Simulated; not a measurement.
# EuKS6Lu2Na2, r2SCAN: a self-consistent calculation at fixed positions

Program: an electronic-structure code (development build), plane waves with its own PAW datasets. The cell is a stack of two films. It was generated, and needn't be a real material.

## Input

Lengths are in Å, energies in eV and positions fractional. Keys for the starting density, mixing and convergence are left out.

```yaml
crystal:
  lattice:
    - [3.848782, 0.063901, -0.021994]
    - [-2.036685, -7.407259, 0.115982]
    - [-0.057834, -0.157091, 11.035659]
  atoms:
    - { symbol: Eu, position: [0.870213, 0.078787, 0.30855] }
    - { symbol: K, position: [0.637489, 0.552601, 0.133505] }
    - { symbol: S, position: [0.28315, 0.850878, 0.216711] }
    - { symbol: S, position: [0.014034, 0.218871, 0.045344] }
    - { symbol: Lu, position: [0.34859, 0.983896, 0.653914] }
    - { symbol: Lu, position: [0.829579, 0.895231, 0.956644] }
    - { symbol: S, position: [0.301617, 0.817788, 0.444689] }
    - { symbol: S, position: [0.76697, 0.730212, 0.72331] }
    - { symbol: S, position: [0.007742, 0.240016, 0.588222] }
    - { symbol: S, position: [0.448067, 0.152395, 0.873732] }
    - { symbol: Na, position: [0.65213, 0.519089, 0.509644] }
    - { symbol: Na, position: [0.08325, 0.435453, 0.814411] }
kpoints:
  mp_grid: { grid: [5, 3, 2], shift: [0.5, 0.5, 0.5] }
magnetization:
  spin_polarized: false
scf:
  occupations: { method: fermi_dirac }
  lower_state_search: standard
hamiltonian:
  pseudopotentials: { kind: paw }
  xc: r2scan
basis:
  ecutwfc: 500
```

## Result

- Free energy: -48230.7514 eV per cell, -4019.2293 eV per atom (its zero depends on the PAW datasets)
- Energy extrapolated to zero smearing: -48230.6577 eV per cell
- Valence electrons: 130
- k-points at the start of the run: 15
- Spin: not polarised

Electrons near each atom are the smooth valence density's integral over a sphere (radii in Å: Eu 1.40, K 1.40, S 1.32, Lu 1.40, Na 1.40). The spheres may overlap, only waves up to 11 Å⁻¹ are summed, and the values aren't ionic charges.

| Atom | Electrons |
|---|---|
| Eu 1 | 14.68 |
| K 2 | 7.87 |
| S 3 | 5.32 |
| S 4 | 5.29 |
| Lu 5 | 22.79 |
| Lu 6 | 22.72 |
| S 7 | 5.34 |
| S 8 | 5.35 |
| S 9 | 5.32 |
| S 10 | 5.32 |
| Na 11 | 8.21 |
| Na 12 | 8.22 |

Long-wave Fourier components of the smooth valence density, as its integral over the cell times exp(-iG·r), in electrons:

| h k l | d, Å | Re | Im |
|---|---|---|---|
| 0 0 1 | 11.032 | 3.61 | 17.2 |
| 0 1 0 | 7.370 | 40.2 | 9.01 |
| 0 1 1 | 6.210 | -0.52 | 12.6 |
| 0 1 -1 | 6.050 | 3.97 | -0.99 |
| 0 0 2 | 5.516 | 3.24 | -5.16 |
| 0 1 2 | 4.477 | -1.95 | 8.44 |
| 0 1 -2 | 4.358 | -4.57 | 6.57 |
| 1 -1 0 | 3.752 | 10.4 | 2.70 |
| 1 0 0 | 3.694 | 6.44 | 11.1 |
| 0 2 0 | 3.685 | 31.1 | 12.7 |
| 0 0 3 | 3.677 | 20.3 | 18.5 |
| 1 -1 -1 | 3.571 | 7.98 | 23.7 |
| 1 -1 1 | 3.533 | 34.3 | 6.18 |
| 0 2 1 | 3.525 | -25.1 | 24.3 |

This state isn't known to be the ground state.
